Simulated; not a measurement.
# Hg2La2, PBE: a self-consistent calculation at fixed positions

Program: an electronic-structure code (development build), plane waves with its own PAW datasets. The cell is strained, with displaced atoms. It was generated, and needn't be a real material.

## Input

Lengths are in Å, energies in eV and positions fractional. Keys for the starting density, mixing and convergence are left out.

```yaml
crystal:
  lattice:
    - [7.878944, 0.065474, 0.010921]
    - [0.032737, 3.927306, -0.000619]
    - [0.00546, -0.000619, 3.950834]
  atoms:
    - { symbol: Hg, position: [0.981446, 0.978868, 0.991289] }
    - { symbol: Hg, position: [0.497621, 0.990567, 0.046795] }
    - { symbol: La, position: [0.276892, 0.466904, 0.516915] }
    - { symbol: La, position: [0.737994, 0.534295, 0.496441] }
kpoints:
  mp_grid: { grid: [3, 5, 5], shift: [0.0, 0.0, 0.5] }
magnetization:
  spin_polarized: false
scf:
  occupations: { method: fermi_dirac }
  lower_state_search: "off"
hamiltonian:
  pseudopotentials: { kind: paw }
  xc: pbe
basis:
  ecutwfc: 420
```

## Result

- Free energy: -40128.9813 eV per cell, -10032.2453 eV per atom (its zero depends on the PAW datasets)
- Energy extrapolated to zero smearing: -40128.9013 eV per cell
- Valence electrons: 62
- k-points at the start of the run: 38
- Spin: not polarised

Electrons near each atom are the smooth valence density's integral over a sphere (radii in Å: Hg 1.40, La 1.40). The spheres may overlap, only waves up to 11 Å⁻¹ are summed, and the values aren't ionic charges.

| Atom | Electrons |
|---|---|
| Hg 1 | 18.58 |
| Hg 2 | 18.69 |
| La 3 | 8.18 |
| La 4 | 8.19 |

Long-wave Fourier components of the smooth valence density, as its integral over the cell times exp(-iG·r), in electrons:

| h k l | d, Å | Re | Im |
|---|---|---|---|
| 1 0 0 | 7.878 | -2.39 | 2.00 |
| 0 0 1 | 3.951 | 17.9 | -3.08 |
| 2 0 0 | 3.939 | 18.5 | 5.01 |
| 0 1 0 | 3.927 | 18.6 | 2.94 |
| 1 1 0 | 3.538 | -1.30 | 2.49 |
| 1 0 1 | 3.535 | 2.22 | 6.14 |
| 1 0 -1 | 3.528 | 1.24 | -3.45 |
| 1 -1 0 | 3.491 | 3.30 | 0.24 |
| 2 1 0 | 2.804 | 29.6 | 4.57 |
| 2 0 1 | 2.793 | 29.0 | -0.62 |
| 0 1 -1 | 2.786 | 29.2 | 5.21 |
| 2 0 -1 | 2.786 | 29.3 | 5.45 |
| 0 1 1 | 2.785 | 29.6 | -0.85 |
| 2 -1 0 | 2.758 | 29.1 | 0.28 |

This state isn't known to be the ground state.
